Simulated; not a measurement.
# FeSc3C4, r2SCAN: a self-consistent calculation at fixed positions

Program: an electronic-structure code (development build), plane waves with its own PAW datasets. The cell matches entry 4109720 of the Crystallography Open Database, at 1.044 times its volume per atom.

## Input

Lengths are in Å, energies in eV and positions fractional. Keys for the starting density, mixing and convergence are left out.

```yaml
crystal:
  lattice:
    - [-1.70873123, 2.22248167, 6.13513077]
    - [1.70873123, -2.22248167, 6.13513077]
    - [1.70873123, 2.22248167, -6.13513077]
  atoms:
    - { symbol: Fe, position: [0.0, 0.5, 0.5] }
    - { symbol: Sc, position: [0.5, 0.0, 0.5] }
    - { symbol: Sc, position: [0.81111, 0.81111, 0.0] }
    - { symbol: Sc, position: [0.18889, 0.18889, 0.0] }
    - { symbol: C, position: [0.4598, 0.6252, 0.8346] }
    - { symbol: C, position: [0.7906, 0.6252, 0.1654] }
    - { symbol: C, position: [0.5402, 0.3748, 0.1654] }
    - { symbol: C, position: [0.2094, 0.3748, 0.8346] }
kpoints:
  mp_grid: { grid: [4, 6, 7], shift: [0.5, 0.0, 0.0] }
magnetization:
  spin_polarized: false
scf:
  occupations: { method: fermi_dirac }
  lower_state_search: "off"
hamiltonian:
  pseudopotentials: { kind: paw }
  xc: r2scan
basis:
  ecutwfc: 500
```

## Result

- Free energy: -11918.0972 eV per cell, -1489.7622 eV per atom (its zero depends on the PAW datasets)
- Energy extrapolated to zero smearing: -11918.0418 eV per cell
- Valence electrons: 65
- k-points at the start of the run: 84
- Spin: not polarised

Electrons near each atom are the smooth valence density's integral over a sphere (radii in Å: Fe 1.40, Sc 1.40, C 1.06). The spheres may overlap, only waves up to 11 Å⁻¹ are summed, and the values aren't ionic charges.

| Atom | Electrons |
|---|---|
| Fe 1 | 16.08 |
| Sc 2 | 9.85 |
| Sc 3 | 9.75 |
| Sc 4 | 9.75 |
| C 5 | 4.07 |
| C 6 | 4.07 |
| C 7 | 4.07 |
| C 8 | 4.07 |

Long-wave Fourier components of the smooth valence density, as its integral over the cell times exp(-iG·r), in electrons:

| h k l | d, Å | Re | Im |
|---|---|---|---|
| 1 1 -1 | 6.135 | 10.5 | 0.00 |
| 0 1 -1 | 4.179 | 7.06 | 0.00 |
| 1 0 0 | 4.179 | 7.06 | 0.00 |
| 0 1 0 | 3.292 | -7.44 | 0.00 |
| 1 0 -1 | 3.292 | -7.44 | 0.00 |
| 2 2 -2 | 3.068 | 8.90 | 0.00 |
| 1 2 -2 | 3.010 | -3.11 | 0.00 |
| 2 1 -1 | 3.010 | -3.11 | 0.00 |
| 0 0 1 | 2.709 | -0.66 | 0.00 |
| 1 -1 0 | 2.709 | -0.66 | 0.00 |
| 2 1 -2 | 2.623 | -9.20 | 0.00 |
| 1 2 -1 | 2.623 | -9.20 | 0.00 |
| 2 0 -1 | 2.478 | -23.0 | 0.00 |
| 0 2 -1 | 2.478 | -23.0 | 0.00 |

This state isn't known to be the ground state.
